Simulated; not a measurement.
# K2Fe4S6, RPBE: a self-consistent calculation at fixed positions

Program: an electronic-structure code (development build), plane waves with its own PAW datasets. The cell is strained, with displaced atoms. It was generated, and needn't be a real material.

## Input

Lengths are in Å, energies in eV and positions fractional. Keys for the starting density, mixing and convergence are left out.

```yaml
crystal:
  lattice:
    - [4.4736, 5.448287, -0.013254]
    - [4.439733, -5.420475, -0.003096]
    - [0.009813, 0.005006, -5.429219]
  atoms:
    - { symbol: K, position: [0.6542, 0.329627, 0.765547] }
    - { symbol: K, position: [0.338967, 0.693759, 0.248936] }
    - { symbol: Fe, position: [0.868077, 0.860896, 0.0242] }
    - { symbol: Fe, position: [0.134571, 0.132722, 0.488379] }
    - { symbol: Fe, position: [0.152919, 0.164852, 0.989835] }
    - { symbol: Fe, position: [0.848833, 0.850422, 0.495902] }
    - { symbol: S, position: [0.106323, 0.876606, 0.728335] }
    - { symbol: S, position: [0.849751, 0.094091, 0.243314] }
    - { symbol: S, position: [0.590891, 0.852818, 0.733246] }
    - { symbol: S, position: [0.392542, 0.171152, 0.241523] }
    - { symbol: S, position: [0.835184, 0.606911, 0.234144] }
    - { symbol: S, position: [0.177525, 0.403216, 0.783979] }
kpoints:
  mp_grid: { grid: [3, 3, 4], shift: [0.0, 0.5, 0.0] }
magnetization:
  spin_polarized: false
scf:
  occupations: { method: gaussian, width: 0.0314 }
  lower_state_search: "off"
hamiltonian:
  pseudopotentials: { kind: paw }
  xc: rpbe
basis:
  ecutwfc: 420
```

## Result

- Free energy: -26464.4693 eV per cell, -2205.3724 eV per atom (its zero depends on the PAW datasets)
- Energy extrapolated to zero smearing: -26464.4688 eV per cell
- Valence electrons: 118
- k-points at the start of the run: 19
- Spin: not polarised

Electrons near each atom are the smooth valence density's integral over a sphere (radii in Å: K 1.40, Fe 1.40, S 1.32). The spheres may overlap, only waves up to 11 Å⁻¹ are summed, and the values aren't ionic charges.

| Atom | Electrons |
|---|---|
| K 1 | 7.81 |
| K 2 | 7.81 |
| Fe 3 | 16.29 |
| Fe 4 | 15.90 |
| Fe 5 | 16.18 |
| Fe 6 | 16.25 |
| S 7 | 5.53 |
| S 8 | 5.61 |
| S 9 | 5.27 |
| S 10 | 5.39 |
| S 11 | 5.46 |
| S 12 | 5.48 |

Long-wave Fourier components of the smooth valence density, as its integral over the cell times exp(-iG·r), in electrons:

| h k l | d, Å | Re | Im |
|---|---|---|---|
| 1 0 0 | 6.913 | 32.0 | -0.12 |
| 0 1 0 | 6.871 | 34.6 | 0.67 |
| 1 -1 0 | 5.434 | 51.9 | -0.21 |
| 0 0 1 | 5.429 | 1.39 | -2.81 |
| 1 1 0 | 4.457 | -7.53 | 2.37 |
| 1 0 1 | 4.278 | -1.06 | -3.71 |
| 0 1 1 | 4.263 | 3.25 | -6.64 |
| 1 0 -1 | 4.262 | 1.09 | -0.13 |
| 0 1 -1 | 4.256 | -9.85 | -1.38 |
| 1 -1 1 | 3.844 | 2.46 | -1.59 |
| 1 -1 -1 | 3.837 | -3.09 | 2.38 |
| 2 0 0 | 3.457 | -16.9 | 0.35 |
| 1 1 1 | 3.451 | -1.25 | 2.40 |
| 1 1 -1 | 3.439 | -2.72 | 1.32 |

This state isn't known to be the ground state.
